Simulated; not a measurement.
# IrO6H2C4, a composed functional: a self-consistent calculation at fixed positions

Program: an electronic-structure code (development build), plane waves with its own PAW datasets. The system is an isolated atom, molecule or cluster in a periodic box.

## Input

Lengths are in Å, energies in eV and positions fractional. Keys for the starting density, mixing and convergence are left out.

```yaml
crystal:
  lattice:
    - [15.182311, 0.0, 0.0]
    - [0.0, 15.133704, 0.0]
    - [0.0, 0.0, 16.130244]
  atoms:
    - { symbol: Ir, position: [0.506737122, 0.526551311, 0.499138531], spin: 1 }
    - { symbol: O, position: [0.414807968, 0.628620724, 0.512466776] }
    - { symbol: H, position: [0.362920424, 0.608702811, 0.475470756] }
    - { symbol: O, position: [0.557066123, 0.574599842, 0.395468671] }
    - { symbol: H, position: [0.524710636, 0.557065389, 0.341592537] }
    - { symbol: C, position: [0.585648426, 0.425715314, 0.495104042] }
    - { symbol: O, position: [0.637079576, 0.364086079, 0.492220932] }
    - { symbol: C, position: [0.453994294, 0.472957314, 0.603389547] }
    - { symbol: O, position: [0.425874162, 0.438203449, 0.658407463] }
    - { symbol: C, position: [0.41586656, 0.458073476, 0.428341033] }
    - { symbol: O, position: [0.373750966, 0.415408342, 0.387358968] }
    - { symbol: C, position: [0.584025611, 0.590936533, 0.570515344] }
    - { symbol: O, position: [0.63590957, 0.635913921, 0.608544004] }
kpoints:
  mp_grid: { grid: [1, 1, 1], shift: [0.0, 0.0, 0.0] }
magnetization:
  spin_polarized: true
scf:
  occupations: { method: fermi_dirac }
hamiltonian:
  pseudopotentials: { kind: paw }
  xc: { exchange: r2scan, correlation: pbe }
basis:
  ecutwfc: 500
```

## Result

- Free energy: -16387.3190 eV per cell, -1260.5630 eV per atom (its zero depends on the PAW datasets)
- Energy extrapolated to zero smearing: -16387.2907 eV per cell
- Valence electrons: 71
- k-points at the start of the run: 1
- Spin: collinear
- Total spin moment of the cell: about 1.0 μB

Electrons near each atom are the smooth valence density's integral over a sphere (radii in Å: Ir 1.40, O 0.95, H 0.66, C 1.06). The spheres may overlap, only waves up to 11 Å⁻¹ are summed, and the values aren't ionic charges. The spin moments are the program's own, from other spheres that don't overlap.

| Atom | Electrons | Spin moment, μB |
|---|---|---|
| Ir 1 | 16.71 | 0.04 |
| O 2 | 5.74 | 0.04 |
| H 3 | 0.92 | 0.00 |
| O 4 | 5.80 | 0.00 |
| H 5 | 0.91 | 0.00 |
| C 6 | 4.57 | 0.01 |
| O 7 | 5.87 | 0.01 |
| C 8 | 5.01 | 0.01 |
| O 9 | 6.06 | 0.00 |
| C 10 | 5.00 | 0.06 |
| O 11 | 6.06 | 0.05 |
| C 12 | 4.67 | 0.06 |
| O 13 | 5.89 | 0.04 |

Long-wave Fourier components of the smooth valence density, as its integral over the cell times exp(-iG·r), in electrons:

| h k l | d, Å | Re | Im |
|---|---|---|---|
| 0 0 1 | 16.130 | -61.1 | 2.51 |
| 1 0 0 | 15.182 | -59.8 | 2.20 |
| 0 1 0 | 15.134 | -59.9 | 4.39 |
| 1 0 1 | 11.055 | 49.2 | -5.14 |
| 1 0 -1 | 11.055 | 54.0 | -1.04 |
| 0 1 1 | 11.037 | 49.0 | -5.91 |
| 0 1 -1 | 11.037 | 53.9 | -2.81 |
| 1 1 0 | 10.718 | 48.9 | -4.90 |
| 1 -1 0 | 10.718 | 53.7 | 4.29 |
| 1 1 1 | 8.927 | -41.7 | 6.14 |
| 1 1 -1 | 8.927 | -46.2 | 5.91 |
| 1 -1 1 | 8.927 | -44.0 | -0.54 |
| 1 -1 -1 | 8.927 | -44.9 | -5.95 |
| 0 0 2 | 8.065 | 37.9 | -1.75 |

This state isn't known to be the ground state.
